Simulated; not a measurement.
# Dy2Ni4, r2SCAN: a self-consistent calculation at fixed positions

Program: an electronic-structure code (development build), plane waves with its own PAW datasets. The cell is a known structure type with other elements put in, at an estimated volume. It was generated, and needn't be a real material.

## Input

Lengths are in Å, energies in eV and positions fractional. Keys for the starting density, mixing and convergence are left out.

```yaml
crystal:
  lattice:
    - [0.0, 3.59112, 3.59112]
    - [3.59112, 0.0, 3.59112]
    - [3.59112, 3.59112, 0.0]
  atoms:
    - { symbol: Dy, position: [0.0, 0.0, 0.0] }
    - { symbol: Dy, position: [0.25, 0.25, 0.25] }
    - { symbol: Ni, position: [0.625, 0.625, 0.625] }
    - { symbol: Ni, position: [0.125, 0.625, 0.625] }
    - { symbol: Ni, position: [0.625, 0.625, 0.125] }
    - { symbol: Ni, position: [0.625, 0.125, 0.625] }
kpoints:
  mp_grid: { grid: [4, 4, 4], shift: [0.0, 0.0, 0.0] }
magnetization:
  spin_polarized: false
scf:
  occupations: { method: fermi_dirac }
  lower_state_search: standard
hamiltonian:
  pseudopotentials: { kind: paw }
  xc: r2scan
basis:
  ecutwfc: 500
```

## Result

- Free energy: -44610.2440 eV per cell, -7435.0407 eV per atom (its zero depends on the PAW datasets)
- Energy extrapolated to zero smearing: -44609.9001 eV per cell
- Valence electrons: 112
- k-points at the start of the run: 36 (the crystal's symmetry wasn't imposed)
- Spin: not polarised

Electrons near each atom are the smooth valence density's integral over a sphere (radii in Å: Dy 1.40, Ni 1.38). The spheres may overlap, only waves up to 11 Å⁻¹ are summed, and the values aren't ionic charges.

| Atom | Electrons |
|---|---|
| Dy 1 | 17.98 |
| Dy 2 | 17.98 |
| Ni 3 | 17.76 |
| Ni 4 | 17.76 |
| Ni 5 | 17.76 |
| Ni 6 | 17.76 |

Long-wave Fourier components of the smooth valence density, as its integral over the cell times exp(-iG·r), in electrons:

| h k l | d, Å | Re | Im |
|---|---|---|---|
| 0 0 1 | 4.147 | -6.61 | 6.61 |
| 0 1 0 | 4.147 | -6.61 | 6.61 |
| 1 0 0 | 4.147 | -6.61 | 6.61 |
| 1 1 1 | 4.147 | -6.61 | -6.61 |
| 0 1 -1 | 2.539 | 22.1 | 0.00 |
| 1 0 -1 | 2.539 | 22.1 | 0.00 |
| 1 1 2 | 2.539 | 22.1 | 0.00 |
| 1 2 1 | 2.539 | 22.1 | 0.00 |
| 1 -1 0 | 2.539 | 22.1 | 0.00 |
| 2 1 1 | 2.539 | 22.1 | 0.00 |
| 0 1 2 | 2.166 | 25.3 | 25.3 |
| 0 2 1 | 2.166 | 25.3 | 25.3 |
| 1 0 2 | 2.166 | 25.3 | 25.3 |
| 1 1 -1 | 2.166 | 25.3 | -25.3 |

This state isn't known to be the ground state.
